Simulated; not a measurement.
# B2O6V2, a composed functional: a self-consistent calculation at fixed positions

Program: an electronic-structure code (development build), plane waves with its own PAW datasets. The cell is a crystal's, with a point defect. It was generated, and needn't be a real material. It carries a charge of +1 e.

## Input

Lengths are in Å, energies in eV and positions fractional. Keys for the starting density, mixing and convergence are left out.

```yaml
crystal:
  lattice:
    - [2.204721, 3.797632, -0.001586]
    - [-2.217462, 3.804989, -0.006825]
    - [0.009716, -2.539276, 4.620057]
  atoms:
    - { symbol: B, position: [0.251841, 0.262577, 0.760036] }
    - { symbol: O, position: [0.747208, 0.737851, 0.235233] }
    - { symbol: O, position: [0.94561, 0.257211, 0.759599] }
    - { symbol: B, position: [0.540266, 0.956221, 0.768524] }
    - { symbol: O, position: [0.285461, 0.531456, 0.761843] }
    - { symbol: O, position: [0.04383, 0.764384, 0.257105] }
    - { symbol: O, position: [0.447133, 0.048494, 0.245463] }
    - { symbol: O, position: [0.745517, 0.429136, 0.238515] }
    - { symbol: V, position: [0.999045, 0.984285, 0.987148] }
    - { symbol: V, position: [0.508479, 0.491986, 0.509041] }
kpoints:
  mp_grid: { grid: [5, 5, 4], shift: [0.5, 0.0, 0.0] }
magnetization:
  spin_polarized: false
scf:
  occupations: { method: gaussian, width: 0.1262 }
  lower_state_search: "off"
hamiltonian:
  pseudopotentials: { kind: paw }
  xc: { exchange: r2scan, correlation: pbe }
total_charge: 1
basis:
  ecutwfc: 500
```

## Result

- Free energy: -9556.4555 eV per cell, -955.6455 eV per atom (its zero depends on the PAW datasets)
- Energy extrapolated to zero smearing: -9556.4365 eV per cell
- Valence electrons: 67
- k-points at the start of the run: 51
- Spin: not polarised

Electrons near each atom are the smooth valence density's integral over a sphere (radii in Å: B 1.15, O 0.95, V 1.40). The spheres may overlap, only waves up to 11 Å⁻¹ are summed, and the values aren't ionic charges.

| Atom | Electrons |
|---|---|
| B 1 | 5.73 |
| O 2 | 6.33 |
| O 3 | 6.00 |
| B 4 | 3.71 |
| O 5 | 6.11 |
| O 6 | 6.00 |
| O 7 | 5.96 |
| O 8 | 5.92 |
| V 9 | 13.33 |
| V 10 | 13.27 |

Long-wave Fourier components of the smooth valence density, as the integral over the cell of the density times exp(-iG·r), in electrons:

| h k l | d, Å | Re | Im |
|---|---|---|---|
| 0 0 1 | 4.617 | 1.85 | -4.19 |
| 0 1 0 | 3.687 | -2.91 | 1.20 |
| 1 0 0 | 3.681 | 1.44 | 2.78 |
| 1 1 -1 | 3.668 | -0.31 | -5.88 |
| 0 1 -1 | 3.355 | 6.94 | 4.38 |
| 1 0 -1 | 3.342 | 7.08 | -1.86 |
| 1 1 0 | 3.329 | 12.4 | 0.44 |
| 1 0 1 | 2.566 | 22.5 | 2.13 |
| 0 1 1 | 2.564 | 22.4 | -2.34 |
| 1 1 -2 | 2.563 | 19.2 | 0.01 |
| 0 0 2 | 2.309 | -9.40 | 0.57 |
| 0 1 -2 | 2.248 | 2.06 | -2.02 |
| 1 0 -2 | 2.241 | -2.97 | -3.52 |
| 1 1 1 | 2.236 | -0.56 | 5.81 |

This state isn't known to be the ground state.
